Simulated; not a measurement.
# Li2O6Cu4, PBE +U: a self-consistent calculation at fixed positions

Program: an electronic-structure code (development build), plane waves with its own PAW datasets. The cell is a known structure type with other elements put in, at an estimated volume. It was generated, and needn't be a real material.

## Input

Lengths are in Å, energies in eV and positions fractional. Keys for the starting density, mixing and convergence are left out.

```yaml
crystal:
  lattice:
    - [2.92736073, 0.0, 0.0]
    - [-1.46368036, 2.53516923, 0.0]
    - [0.0, 0.0, 14.94520117]
  atoms:
    - { symbol: Li, position: [0.0, 0.0, 0.25], spin: 0.0 }
    - { symbol: Li, position: [0.0, 0.0, 0.75], spin: 0.0 }
    - { symbol: O, position: [0.33333, 0.66667, 0.3325], spin: 0.0 }
    - { symbol: O, position: [0.33333, 0.66667, 0.8325], spin: 0.0 }
    - { symbol: O, position: [0.66667, 0.33333, 0.1675], spin: 0.0 }
    - { symbol: O, position: [0.66667, 0.33333, 0.6675], spin: 0.0 }
    - { symbol: O, position: [0.0, 0.0, 0.0], spin: 0.0 }
    - { symbol: O, position: [0.0, 0.0, 0.5], spin: 0.0 }
    - { symbol: Cu, position: [0.33333, 0.66667, 0.08235], spin: 1.0 }
    - { symbol: Cu, position: [0.33333, 0.66667, 0.58235], spin: 1.0 }
    - { symbol: Cu, position: [0.66667, 0.33333, 0.41765], spin: 1.0 }
    - { symbol: Cu, position: [0.66667, 0.33333, 0.91765], spin: 1.0 }
kpoints:
  mp_grid: { grid: [7, 7, 2], shift: [0.0, 0.0, 0.0] }
magnetization:
  spin_polarized: true
scf:
  occupations: { method: fermi_dirac }
hamiltonian:
  pseudopotentials: { kind: paw }
  xc: pbe
  hubbard:
    projectors: all-electron-ortho-atomic
    sites: [{ species: Cu, l: d, u: 3.79, j: 0.55 }]
basis:
  ecutwfc: 420
```

## Result

- Free energy: -30305.7365 eV per cell, -2525.4780 eV per atom (its zero depends on the PAW datasets)
- Energy extrapolated to zero smearing: -30305.6029 eV per cell
- Valence electrons: 118
- k-points at the start of the run: 50 (the crystal's symmetry wasn't imposed)
- Spin: collinear
- Total spin moment of the cell: about 0.0 μB

Electrons near each atom are the smooth valence density's integral over a sphere (radii in Å: Li 1.40, O 0.95, Cu 1.40). The spheres may overlap, only waves up to 11 Å⁻¹ are summed, and the values aren't ionic charges. The spin moments are the program's own, from other spheres that don't overlap.

| Atom | Electrons | Spin moment, μB |
|---|---|---|
| Li 1 | 3.44 | 0.01 |
| Li 2 | 3.44 | -0.01 |
| O 3 | 5.54 | 0.50 |
| O 4 | 5.54 | -0.50 |
| O 5 | 5.54 | 0.50 |
| O 6 | 5.54 | -0.50 |
| O 7 | 5.65 | 0.00 |
| O 8 | 5.65 | 0.00 |
| Cu 9 | 18.75 | 0.57 |
| Cu 10 | 18.75 | -0.57 |
| Cu 11 | 18.75 | 0.57 |
| Cu 12 | 18.75 | -0.57 |

Long-wave Fourier components of the smooth valence density, as its integral over the cell times exp(-iG·r), in electrons:

| h k l | d, Å | Re | Im |
|---|---|---|---|
| 0 0 2 | 7.473 | 31.1 | 0.00 |
| 0 0 4 | 3.736 | -25.5 | 0.00 |
| 0 1 0 | 2.535 | -23.2 | 0.00 |
| 1 0 0 | 2.535 | -23.2 | 0.00 |
| 1 -1 0 | 2.535 | -23.2 | 0.00 |
| 0 0 6 | 2.491 | -33.0 | 0.00 |
| 0 1 2 | 2.401 | 22.1 | 0.00 |
| 0 1 -2 | 2.401 | -32.7 | 0.00 |
| 1 0 2 | 2.401 | -32.7 | 0.00 |
| 1 0 -2 | 2.401 | 22.1 | 0.00 |
| 1 -1 2 | 2.401 | 22.0 | 0.00 |
| 1 -1 -2 | 2.401 | -32.7 | 0.00 |
| 0 1 4 | 2.098 | 69.3 | 0.00 |
| 0 1 -4 | 2.098 | -21.7 | 0.00 |

This state isn't known to be the ground state.
